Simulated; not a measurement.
# Sr2Ag2Ti2, r2SCAN: a self-consistent calculation at fixed positions

Program: an electronic-structure code (development build), plane waves with its own PAW datasets. The cell is a known structure type with other elements put in, then strained and with its atoms displaced. It was generated, and needn't be a real material.

## Input

Lengths are in Å, energies in eV and positions fractional. Keys for the starting density, mixing and convergence are left out.

```yaml
crystal:
  lattice:
    - [4.415768, -0.010475, -0.004093]
    - [-2.216955, 3.874701, -0.006301]
    - [-0.007118, -0.016763, 7.813765]
  atoms:
    - { symbol: Sr, position: [0.976898, 0.978268, 0.988801] }
    - { symbol: Sr, position: [0.071166, 0.024679, 0.50206] }
    - { symbol: Ag, position: [0.405897, 0.705106, 0.224497] }
    - { symbol: Ag, position: [0.606494, 0.321559, 0.73683] }
    - { symbol: Ti, position: [0.329818, 0.648583, 0.729685] }
    - { symbol: Ti, position: [0.659506, 0.326664, 0.232135] }
kpoints:
  mp_grid: { grid: [5, 5, 3], shift: [0.0, 0.0, 0.5] }
magnetization:
  spin_polarized: false
scf:
  occupations: { method: cold, width: 0.161 }
  lower_state_search: "off"
hamiltonian:
  pseudopotentials: { kind: paw }
  xc: r2scan
basis:
  ecutwfc: 500
```

## Result

- Free energy: -27321.8637 eV per cell, -4553.6439 eV per atom (its zero depends on the PAW datasets)
- Energy extrapolated to zero smearing: -27321.8608 eV per cell
- Valence electrons: 82
- k-points at the start of the run: 38
- Spin: not polarised

Electrons near each atom are the smooth valence density's integral over a sphere (radii in Å: Sr 1.40, Ag 1.40, Ti 1.40). The spheres may overlap, only waves up to 11 Å⁻¹ are summed, and the values aren't ionic charges.

| Atom | Electrons |
|---|---|
| Sr 1 | 8.21 |
| Sr 2 | 8.23 |
| Ag 3 | 18.41 |
| Ag 4 | 18.46 |
| Ti 5 | 10.95 |
| Ti 6 | 10.89 |

Long-wave Fourier components of the smooth valence density, as its integral over the cell times exp(-iG·r), in electrons:

| h k l | d, Å | Re | Im |
|---|---|---|---|
| 0 0 1 | 7.814 | 1.18 | 0.87 |
| 0 0 2 | 3.907 | -33.5 | -10.5 |
| 0 1 0 | 3.869 | -7.65 | 0.08 |
| 1 -1 0 | 3.843 | -3.73 | -1.64 |
| 1 0 0 | 3.828 | -21.1 | -1.07 |
| 0 1 -1 | 3.474 | -12.1 | 5.92 |
| 0 1 1 | 3.462 | 12.2 | 0.29 |
| 1 -1 1 | 3.449 | 12.2 | 5.35 |
| 1 -1 -1 | 3.448 | -12.6 | 0.87 |
| 1 0 -1 | 3.442 | 2.09 | 1.35 |
| 1 0 1 | 3.432 | -3.04 | 4.16 |
| 0 1 -2 | 2.755 | 21.4 | -3.85 |
| 0 1 2 | 2.743 | 24.8 | 4.28 |
| 1 -1 2 | 2.740 | 21.6 | 2.82 |

This state isn't known to be the ground state.
